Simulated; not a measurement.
# Pd4La2Al6, PBE: a self-consistent calculation at fixed positions

Program: an electronic-structure code (development build), plane waves with its own PAW datasets. The cell is strained, with displaced atoms. It was generated, and needn't be a real material.

## Input

Lengths are in Å, energies in eV and positions fractional. Keys for the starting density, mixing and convergence are left out.

```yaml
crystal:
  lattice:
    - [5.679303, -0.002879, 0.001786]
    - [-2.842144, 4.91501, -0.001424]
    - [0.002742, -0.000941, 8.714207]
  atoms:
    - { symbol: Pd, position: [0.342106, 0.699421, 0.994877] }
    - { symbol: Pd, position: [0.337019, 0.651377, 0.502532] }
    - { symbol: Pd, position: [0.679067, 0.335423, 0.994548] }
    - { symbol: Pd, position: [0.692637, 0.336226, 0.488193] }
    - { symbol: La, position: [0.009056, 0.000466, 0.023884] }
    - { symbol: La, position: [0.994134, 0.03118, 0.509522] }
    - { symbol: Al, position: [0.493848, 0.997803, 0.238508] }
    - { symbol: Al, position: [0.511301, 0.996251, 0.76055] }
    - { symbol: Al, position: [0.507852, 0.491753, 0.247447] }
    - { symbol: Al, position: [0.511476, 0.520328, 0.766088] }
    - { symbol: Al, position: [0.005263, 0.478883, 0.237872] }
    - { symbol: Al, position: [0.986163, 0.491674, 0.756839] }
kpoints:
  mp_grid: { grid: [4, 4, 2], shift: [0.5, 0.5, 0.5] }
magnetization:
  spin_polarized: false
scf:
  occupations: { method: fermi_dirac }
  lower_state_search: "off"
hamiltonian:
  pseudopotentials: { kind: paw }
  xc: pbe
basis:
  ecutwfc: 420
```

## Result

- Free energy: -43625.8841 eV per cell, -3635.4903 eV per atom (its zero depends on the PAW datasets)
- Energy extrapolated to zero smearing: -43625.8016 eV per cell
- Valence electrons: 112
- k-points at the start of the run: 16
- Spin: not polarised

Electrons near each atom are the smooth valence density's integral over a sphere (radii in Å: Pd 1.40, La 1.40, Al 1.40). The spheres may overlap, only waves up to 11 Å⁻¹ are summed, and the values aren't ionic charges.

| Atom | Electrons |
|---|---|
| Pd 1 | 17.41 |
| Pd 2 | 17.26 |
| Pd 3 | 17.41 |
| Pd 4 | 17.28 |
| La 5 | 8.18 |
| La 6 | 8.16 |
| Al 7 | 2.11 |
| Al 8 | 2.12 |
| Al 9 | 2.06 |
| Al 10 | 2.07 |
| Al 11 | 2.11 |
| Al 12 | 2.10 |

Long-wave Fourier components of the smooth valence density, as the integral over the cell of the density times exp(-iG·r), in electrons:

| h k l | d, Å | Re | Im |
|---|---|---|---|
| 0 0 1 | 8.714 | 0.86 | -0.73 |
| 1 -1 0 | 4.919 | -22.4 | 2.84 |
| 1 0 0 | 4.915 | -17.0 | 2.45 |
| 0 1 0 | 4.914 | -18.1 | -0.84 |
| 0 0 2 | 4.357 | 62.3 | 1.06 |
| 1 -1 1 | 4.285 | -3.74 | -5.11 |
| 1 -1 -1 | 4.283 | -1.21 | -3.93 |
| 1 0 1 | 4.282 | -1.06 | -1.57 |
| 0 1 -1 | 4.280 | 5.33 | 3.70 |
| 1 0 -1 | 4.280 | -2.47 | -0.01 |
| 0 1 1 | 4.280 | 2.44 | 2.58 |
| 1 -1 2 | 3.263 | -15.1 | -1.82 |
| 1 0 2 | 3.261 | -15.0 | -1.83 |
| 1 -1 -2 | 3.261 | -19.0 | 5.51 |

This state isn't known to be the ground state.
